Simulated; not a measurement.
# Cr4S8Cd2, LDA: a self-consistent calculation at fixed positions

Program: an electronic-structure code (development build), plane waves with its own PAW datasets. The cell is a slab in vacuum. It was generated, and needn't be a real material.

## Input

Lengths are in Å, energies in eV and positions fractional. Keys for the starting density, mixing and convergence are left out.

```yaml
crystal:
  lattice:
    - [7.102091, 0.0, 0.0]
    - [3.523485, -6.074933, 0.0]
    - [0.0, 0.0, 21.79871873]
  atoms:
    - { symbol: Cr, position: [0.834269, 0.850992, 0.54147441] }
    - { symbol: Cr, position: [0.374426, 0.850168, 0.5581106] }
    - { symbol: Cr, position: [0.855159, 0.361699, 0.55077091] }
    - { symbol: Cr, position: [0.6729, 0.699384, 0.41658433] }
    - { symbol: S, position: [0.5094, 0.566883, 0.48614425] }
    - { symbol: S, position: [0.737518, 0.135509, 0.59309647] }
    - { symbol: S, position: [0.569695, 0.947969, 0.47249053] }
    - { symbol: S, position: [0.033072, 0.008883, 0.49853241] }
    - { symbol: S, position: [0.95134, 0.56818, 0.47631901] }
    - { symbol: S, position: [0.174039, 0.180296, 0.61006883] }
    - { symbol: S, position: [0.68088, 0.671466, 0.60385282] }
    - { symbol: S, position: [0.148683, 0.722065, 0.60617329] }
    - { symbol: Cd, position: [0.010217, 0.061367, 0.38993118] }
    - { symbol: Cd, position: [0.361624, 0.369386, 0.44580986] }
kpoints:
  mp_grid: { grid: [3, 3, 1], shift: [0.0, 0.0, 0.0] }
magnetization:
  spin_polarized: false
scf:
  occupations: { method: fermi_dirac }
  lower_state_search: "off"
hamiltonian:
  pseudopotentials: { kind: paw }
  xc: lda
efield:
  axis: 3
  dipole_correction: true
  amplitude: -0.103
basis:
  ecutwfc: 420
```

## Result

- Free energy: -36480.8290 eV per cell, -2605.7735 eV per atom (its zero depends on the PAW datasets)
- Energy extrapolated to zero smearing: -36480.4835 eV per cell
- Valence electrons: 144
- k-points at the start of the run: 5
- Spin: not polarised

Electrons near each atom are the smooth valence density's integral over a sphere (radii in Å: Cr 1.40, S 1.32, Cd 1.40). The spheres may overlap, only waves up to 11 Å⁻¹ are summed, and the values aren't ionic charges.

| Atom | Electrons |
|---|---|
| Cr 1 | 14.09 |
| Cr 2 | 13.70 |
| Cr 3 | 13.61 |
| Cr 4 | 13.90 |
| S 5 | 5.47 |
| S 6 | 5.34 |
| S 7 | 5.77 |
| S 8 | 5.42 |
| S 9 | 5.54 |
| S 10 | 5.15 |
| S 11 | 5.47 |
| S 12 | 5.10 |
| Cd 13 | 18.69 |
| Cd 14 | 18.81 |

Long-wave Fourier components of the smooth valence density, as its integral over the cell times exp(-iG·r), in electrons:

| h k l | d, Å | Re | Im |
|---|---|---|---|
| 0 0 1 | 21.799 | -128 | -1.37 |
| 0 0 2 | 10.899 | 85.7 | 1.88 |
| 0 0 3 | 7.266 | -35.1 | -0.77 |
| 1 0 0 | 6.144 | 8.69 | 11.8 |
| 1 1 0 | 6.119 | 5.26 | -15.1 |
| 0 1 0 | 6.075 | 9.97 | 8.88 |
| 1 0 1 | 5.913 | -7.30 | -12.7 |
| 1 0 -1 | 5.913 | -3.25 | -9.47 |
| 1 1 1 | 5.891 | -0.39 | 8.08 |
| 1 1 -1 | 5.891 | -5.18 | 15.3 |
| 0 1 1 | 5.852 | -12.6 | -9.92 |
| 0 1 -1 | 5.852 | -0.65 | -7.40 |
| 0 0 4 | 5.450 | -6.73 | -2.31 |
| 1 0 2 | 5.352 | 2.10 | 8.99 |

This state isn't known to be the ground state.
